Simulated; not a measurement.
# Cl8Sn4, r2SCAN: a self-consistent calculation at fixed positions

Program: an electronic-structure code (development build), plane waves with its own PAW datasets. The cell is a known structure type with other elements put in, at an estimated volume. It was generated, and needn't be a real material.

## Input

Lengths are in Å, energies in eV and positions fractional. Keys for the starting density, mixing and convergence are left out.

```yaml
crystal:
  lattice:
    - [5.996905, 0.0, 0.0]
    - [0.0, 6.177573, 0.0]
    - [0.0, 0.0, 10.190616]
  atoms:
    - { symbol: Cl, position: [0.541, 0.163, 0.996] }
    - { symbol: Cl, position: [0.959, 0.837, 0.496] }
    - { symbol: Cl, position: [0.041, 0.337, 0.004] }
    - { symbol: Cl, position: [0.459, 0.663, 0.504] }
    - { symbol: Sn, position: [0.274, 0.023, 0.13] }
    - { symbol: Sn, position: [0.226, 0.977, 0.63] }
    - { symbol: Sn, position: [0.774, 0.477, 0.87] }
    - { symbol: Sn, position: [0.726, 0.523, 0.37] }
    - { symbol: Cl, position: [0.378, 0.202, 0.385] }
    - { symbol: Cl, position: [0.122, 0.798, 0.885] }
    - { symbol: Cl, position: [0.878, 0.298, 0.615] }
    - { symbol: Cl, position: [0.622, 0.702, 0.115] }
kpoints:
  mp_grid: { grid: [3, 3, 2], shift: [0.0, 0.5, 0.5] }
magnetization:
  spin_polarized: false
scf:
  occupations: { method: fermi_dirac, width: 0.0404 }
  lower_state_search: "off"
hamiltonian:
  pseudopotentials: { kind: paw }
  xc: r2scan
total_charge: -1
basis:
  ecutwfc: 500
```

## Result

- Free energy: -32827.5903 eV per cell, -2735.6325 eV per atom (its zero depends on the PAW datasets)
- Energy extrapolated to zero smearing: -32827.5678 eV per cell
- Valence electrons: 113
- k-points at the start of the run: 4
- Spin: not polarised

Electrons near each atom are the smooth valence density's integral over a sphere (radii in Å: Cl 1.28, Sn 1.40). The spheres may overlap, only waves up to 11 Å⁻¹ are summed, and the values aren't ionic charges.

| Atom | Electrons |
|---|---|
| Cl 1 | 6.37 |
| Cl 2 | 6.37 |
| Cl 3 | 6.37 |
| Cl 4 | 6.37 |
| Sn 5 | 12.15 |
| Sn 6 | 12.15 |
| Sn 7 | 12.15 |
| Sn 8 | 12.15 |
| Cl 9 | 6.21 |
| Cl 10 | 6.21 |
| Cl 11 | 6.21 |
| Cl 12 | 6.21 |

Long-wave Fourier components of the smooth valence density, as its integral over the cell times exp(-iG·r), in electrons:

| h k l | d, Å | Re | Im |
|---|---|---|---|
| 0 1 1 | 5.283 | 0.00 | -7.25 |
| 0 1 -1 | 5.283 | 0.00 | -7.25 |
| 1 0 1 | 5.168 | 0.00 | 14.9 |
| 1 0 -1 | 5.168 | 0.00 | -14.9 |
| 0 0 2 | 5.095 | 22.1 | 0.00 |
| 1 1 0 | 4.303 | 0.00 | -41.6 |
| 1 -1 0 | 4.303 | 0.00 | -41.6 |
| 1 1 1 | 3.964 | -10.3 | 12.5 |
| 1 1 -1 | 3.964 | -10.3 | -12.5 |
| 1 -1 1 | 3.964 | -10.3 | -12.5 |
| 1 -1 -1 | 3.964 | -10.3 | 12.5 |
| 0 1 2 | 3.931 | 0.00 | -32.5 |
| 0 1 -2 | 3.931 | 0.00 | 32.5 |
| 1 0 2 | 3.883 | -25.5 | 0.00 |

This state isn't known to be the ground state.
